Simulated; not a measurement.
# Hf4Zr2, a composed functional: a self-consistent calculation at fixed positions

Program: an electronic-structure code (development build), plane waves with its own PAW datasets. The cell is a known structure type with other elements put in, at an estimated volume. It was generated, and needn't be a real material.

## Input

Lengths are in Å, energies in eV and positions fractional. Keys for the starting density, mixing and convergence are left out.

```yaml
crystal:
  lattice:
    - [2.796303, 4.838451, 0.0]
    - [2.796303, -4.838451, 0.0]
    - [0.0, 0.0, -5.897657]
  atoms:
    - { symbol: Hf, position: [0.6667, 0.3333, 0.75] }
    - { symbol: Hf, position: [0.3333, 0.6667, 0.25] }
    - { symbol: Zr, position: [0.3333, 0.6667, 0.75] }
    - { symbol: Zr, position: [0.6667, 0.3333, 0.25] }
    - { symbol: Hf, position: [0.0, 0.0, 0.0] }
    - { symbol: Hf, position: [0.0, 0.0, 0.5] }
kpoints:
  mp_grid: { grid: [4, 4, 3], shift: [0.0, 0.0, 0.0] }
magnetization:
  spin_polarized: false
scf:
  occupations: { method: fermi_dirac, width: 0.0624 }
  lower_state_search: "off"
hamiltonian:
  pseudopotentials: { kind: paw }
  xc: { exchange: { pbe: 0.52, slater: 0.48 }, correlation: lyp }
basis:
  ecutwfc: 420
```

## Result

- Free energy: -70424.9949 eV per cell, -11737.4991 eV per atom (its zero depends on the PAW datasets)
- Energy extrapolated to zero smearing: -70424.9309 eV per cell
- Valence electrons: 128
- k-points at the start of the run: 14
- Spin: not polarised

Electrons near each atom are the smooth valence density's integral over a sphere (radii in Å: Hf 1.40, Zr 1.40). The spheres may overlap, only waves up to 11 Å⁻¹ are summed, and the values aren't ionic charges.

| Atom | Electrons |
|---|---|
| Hf 1 | 23.86 |
| Hf 2 | 23.86 |
| Zr 3 | 9.97 |
| Zr 4 | 9.97 |
| Hf 5 | 23.81 |
| Hf 6 | 23.81 |

Long-wave Fourier components of the smooth valence density, as its integral over the cell times exp(-iG·r), in electrons:

| h k l | d, Å | Re | Im |
|---|---|---|---|
| 1 0 0 | 4.842 | 13.0 | 0.00 |
| 0 1 0 | 4.842 | 13.0 | 0.00 |
| 1 -1 0 | 4.838 | 12.9 | 0.00 |
| 0 1 1 | 3.742 | 21.3 | 0.00 |
| 0 1 -1 | 3.742 | -21.3 | 0.00 |
| 1 0 1 | 3.742 | -21.3 | 0.00 |
| 1 0 -1 | 3.742 | 21.3 | 0.00 |
| 1 -1 1 | 3.741 | 21.3 | 0.00 |
| 1 -1 -1 | 3.741 | -21.3 | 0.00 |
| 0 0 2 | 2.949 | -11.6 | 0.00 |
| 1 1 0 | 2.796 | 76.8 | 0.00 |
| 2 -1 0 | 2.794 | 76.8 | 0.00 |
| 1 -2 0 | 2.794 | 76.8 | 0.00 |
| 0 1 2 | 2.518 | 50.0 | 0.00 |

This state isn't known to be the ground state.
